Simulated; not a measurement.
# Hg2In3SnSe8, r2SCAN: a self-consistent calculation at fixed positions

Program: an electronic-structure code (development build), plane waves with its own PAW datasets. The cell is a crystal's, with a point defect. It was generated, and needn't be a real material.

## Input

Lengths are in Å, energies in eV and positions fractional. Keys for the starting density, mixing and convergence are left out.

```yaml
crystal:
  lattice:
    - [-0.008718, 5.741699, 5.602657]
    - [5.53834, -0.032391, 5.62633]
    - [5.675637, 5.902669, -0.169688]
  atoms:
    - { symbol: Hg, position: [0.993473, 0.005713, 0.00435] }
    - { symbol: Hg, position: [0.267828, 0.237994, 0.23888] }
    - { symbol: In, position: [0.619346, 0.632051, 0.620797] }
    - { symbol: In, position: [0.145152, 0.593507, 0.644901] }
    - { symbol: In, position: [0.635536, 0.631023, 0.112333] }
    - { symbol: Sn, position: [0.641213, 0.119069, 0.621733] }
    - { symbol: Se, position: [0.409742, 0.366154, 0.385714] }
    - { symbol: Se, position: [0.419618, 0.84035, 0.868104] }
    - { symbol: Se, position: [0.386283, 0.391834, 0.83683] }
    - { symbol: Se, position: [0.861512, 0.414083, 0.856566] }
    - { symbol: Se, position: [0.834018, 0.39338, 0.387051] }
    - { symbol: Se, position: [0.861245, 0.871201, 0.853996] }
    - { symbol: Se, position: [0.361553, 0.860612, 0.392767] }
    - { symbol: Se, position: [0.867175, 0.86595, 0.391417] }
kpoints:
  mp_grid: { grid: [3, 3, 3], shift: [0.5, 0.5, 0.5] }
magnetization:
  spin_polarized: false
scf:
  occupations: { method: gaussian, width: 0.0161 }
  lower_state_search: "off"
hamiltonian:
  pseudopotentials: { kind: paw }
  xc: r2scan
total_charge: 1
basis:
  ecutwfc: 500
```

## Result

- Free energy: -94369.8364 eV per cell, -6740.7026 eV per atom (its zero depends on the PAW datasets)
- Energy extrapolated to zero smearing: -94369.8364 eV per cell
- Valence electrons: 220
- k-points at the start of the run: 14
- Spin: not polarised

Electrons near each atom are the smooth valence density's integral over a sphere (radii in Å: Hg 1.40, In 1.40, Sn 1.40, Se 1.40). The spheres may overlap, only waves up to 11 Å⁻¹ are summed, and the values aren't ionic charges.

| Atom | Electrons |
|---|---|
| Hg 1 | 18.50 |
| Hg 2 | 18.52 |
| In 3 | 11.39 |
| In 4 | 11.37 |
| In 5 | 11.33 |
| Sn 6 | 12.09 |
| Se 7 | 15.01 |
| Se 8 | 15.03 |
| Se 9 | 15.09 |
| Se 10 | 15.05 |
| Se 11 | 15.03 |
| Se 12 | 15.06 |
| Se 13 | 15.05 |
| Se 14 | 15.00 |

Long-wave Fourier components of the smooth valence density, as its integral over the cell times exp(-iG·r), in electrons:

| h k l | d, Å | Re | Im |
|---|---|---|---|
| 0 0 1 | 6.777 | -5.67 | 8.24 |
| 0 1 0 | 6.561 | -4.55 | 4.48 |
| 1 0 0 | 6.533 | -10.1 | 9.69 |
| 1 1 1 | 6.516 | -7.62 | -5.45 |
| 1 0 1 | 5.835 | 1.63 | -0.39 |
| 1 1 0 | 5.696 | 1.83 | 1.41 |
| 0 1 1 | 5.609 | -4.25 | -3.51 |
| 0 1 -1 | 4.145 | 31.1 | 9.40 |
| 1 1 2 | 4.088 | 32.9 | -5.00 |
| 1 0 -1 | 4.048 | 32.4 | -0.03 |
| 2 1 1 | 4.010 | 33.8 | 2.04 |
| 1 -1 0 | 4.000 | 32.2 | -1.75 |
| 1 2 1 | 3.947 | 30.0 | 4.46 |
| 1 0 2 | 3.561 | 15.8 | 22.6 |

This state isn't known to be the ground state.
